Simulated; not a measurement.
# IrO6Ba2Sr, BLYP: a self-consistent calculation at fixed positions

Program: an electronic-structure code (development build), plane waves with its own PAW datasets. The cell is disordered. It was generated, and needn't be a real material.

## Input

Lengths are in Å, energies in eV and positions fractional. Keys for the starting density, mixing and convergence are left out.

```yaml
crystal:
  lattice:
    - [5.346207, 0.115499, -0.549548]
    - [0.237831, 5.151157, 0.17553]
    - [-0.636704, 0.101012, 6.015092]
  atoms:
    - { symbol: Ir, position: [0.542987, 0.783219, 0.193673] }
    - { symbol: O, position: [0.056302, 0.950269, 0.627821] }
    - { symbol: O, position: [0.666997, 0.148142, 0.316339] }
    - { symbol: O, position: [0.405337, 0.004457, 0.456527] }
    - { symbol: O, position: [0.616152, 0.100057, 0.853583] }
    - { symbol: O, position: [0.334553, 0.563011, 0.911114] }
    - { symbol: O, position: [0.628557, 0.201703, 0.583267] }
    - { symbol: Ba, position: [0.785435, 0.59327, 0.815958] }
    - { symbol: Ba, position: [0.211489, 0.514856, 0.470929] }
    - { symbol: Sr, position: [0.033771, 0.05345, 0.1295] }
kpoints:
  mp_grid: { grid: [4, 4, 3], shift: [0.5, 0.5, 0.5] }
magnetization:
  spin_polarized: false
scf:
  occupations: { method: fermi_dirac }
  lower_state_search: "off"
hamiltonian:
  pseudopotentials: { kind: paw }
  xc: blyp
basis:
  ecutwfc: 420
```

## Result

- Free energy: -30859.6082 eV per cell, -3085.9608 eV per atom (its zero depends on the PAW datasets)
- Energy extrapolated to zero smearing: -30859.4844 eV per cell
- Valence electrons: 83
- k-points at the start of the run: 24
- Spin: not polarised

Electrons near each atom are the smooth valence density's integral over a sphere (radii in Å: Ir 1.40, O 0.95, Ba 1.40, Sr 1.40). The spheres may overlap, only waves up to 11 Å⁻¹ are summed, and the values aren't ionic charges.

| Atom | Electrons |
|---|---|
| Ir 1 | 15.81 |
| O 2 | 5.42 |
| O 3 | 5.50 |
| O 4 | 5.48 |
| O 5 | 5.49 |
| O 6 | 5.51 |
| O 7 | 5.47 |
| Ba 8 | 7.48 |
| Ba 9 | 7.47 |
| Sr 10 | 8.15 |

Long-wave Fourier components of the smooth valence density, as its integral over the cell times exp(-iG·r), in electrons:

| h k l | d, Å | Re | Im |
|---|---|---|---|
| 0 0 1 | 5.909 | -1.92 | -6.23 |
| 1 0 0 | 5.246 | -16.1 | 4.78 |
| 0 1 0 | 5.140 | 12.7 | 6.56 |
| 1 0 -1 | 4.408 | 0.42 | -3.59 |
| 0 1 1 | 3.999 | 2.11 | -0.58 |
| 1 1 0 | 3.817 | 3.71 | 1.64 |
| 0 1 -1 | 3.767 | -10.2 | 15.9 |
| 1 0 1 | 3.569 | -1.32 | 11.9 |
| 1 -1 0 | 3.541 | -6.68 | 9.92 |
| 1 1 -1 | 3.376 | 12.7 | -11.7 |
| 1 -1 -1 | 3.317 | -5.19 | 9.70 |
| 1 1 1 | 3.059 | -10.1 | -2.60 |
| 0 0 2 | 2.955 | -3.44 | -1.42 |
| 1 0 -2 | 2.841 | 3.87 | -4.47 |

This state isn't known to be the ground state.
